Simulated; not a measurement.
# Cu4La4Pd2, r2SCAN: a self-consistent calculation at fixed positions

Program: an electronic-structure code (development build), plane waves with its own PAW datasets. The cell is a known structure type with other elements put in, at an estimated volume. It was generated, and needn't be a real material.

## Input

Lengths are in Å, energies in eV and positions fractional. Keys for the starting density, mixing and convergence are left out.

```yaml
crystal:
  lattice:
    - [7.976638, 0.0, 0.0]
    - [0.0, 7.976638, 0.0]
    - [0.0, 0.0, 3.990987]
  atoms:
    - { symbol: Cu, position: [0.3805, 0.8805, 0.0] }
    - { symbol: Cu, position: [0.1195, 0.3805, 0.0] }
    - { symbol: Cu, position: [0.6195, 0.1195, 0.0] }
    - { symbol: Cu, position: [0.8805, 0.6195, 0.0] }
    - { symbol: La, position: [0.17368, 0.67368, 0.5] }
    - { symbol: La, position: [0.32632, 0.17368, 0.5] }
    - { symbol: La, position: [0.82632, 0.32632, 0.5] }
    - { symbol: La, position: [0.67368, 0.82632, 0.5] }
    - { symbol: Pd, position: [0.0, 0.0, 0.0] }
    - { symbol: Pd, position: [0.5, 0.5, 0.0] }
kpoints:
  mp_grid: { grid: [3, 3, 5], shift: [0.5, 0.5, 0.0] }
magnetization:
  spin_polarized: false
scf:
  occupations: { method: fermi_dirac }
  lower_state_search: "off"
hamiltonian:
  pseudopotentials: { kind: paw }
  xc: r2scan
basis:
  ecutwfc: 500
```

## Result

- Free energy: -65557.5267 eV per cell, -6555.7527 eV per atom (its zero depends on the PAW datasets)
- Energy extrapolated to zero smearing: -65557.4045 eV per cell
- Valence electrons: 156
- k-points at the start of the run: 9
- Spin: not polarised

Electrons near each atom are the smooth valence density's integral over a sphere (radii in Å: Cu 1.40, La 1.40, Pd 1.40). The spheres may overlap, only waves up to 11 Å⁻¹ are summed, and the values aren't ionic charges.

| Atom | Electrons |
|---|---|
| Cu 1 | 18.44 |
| Cu 2 | 18.44 |
| Cu 3 | 18.44 |
| Cu 4 | 18.44 |
| La 5 | 8.17 |
| La 6 | 8.17 |
| La 7 | 8.17 |
| La 8 | 8.17 |
| Pd 9 | 17.05 |
| Pd 10 | 17.05 |

Long-wave Fourier components of the smooth valence density, as its integral over the cell times exp(-iG·r), in electrons:

| h k l | d, Å | Re | Im |
|---|---|---|---|
| 1 1 0 | 5.640 | -12.4 | 0.00 |
| 1 -1 0 | 5.640 | -12.4 | 0.00 |
| 0 0 1 | 3.991 | 69.6 | 0.00 |
| 0 2 0 | 3.988 | 19.2 | 0.00 |
| 2 0 0 | 3.988 | 19.2 | 0.00 |
| 1 2 0 | 3.567 | 27.8 | 0.00 |
| 1 -2 0 | 3.567 | -27.8 | 0.00 |
| 2 1 0 | 3.567 | -27.8 | 0.00 |
| 2 -1 0 | 3.567 | 27.8 | 0.00 |
| 1 1 1 | 3.258 | -3.53 | 0.00 |
| 1 1 -1 | 3.258 | -3.53 | 0.00 |
| 1 -1 1 | 3.258 | -3.53 | 0.00 |
| 1 -1 -1 | 3.258 | -3.53 | 0.00 |
| 0 2 1 | 2.821 | 34.3 | 0.00 |

This state isn't known to be the ground state.
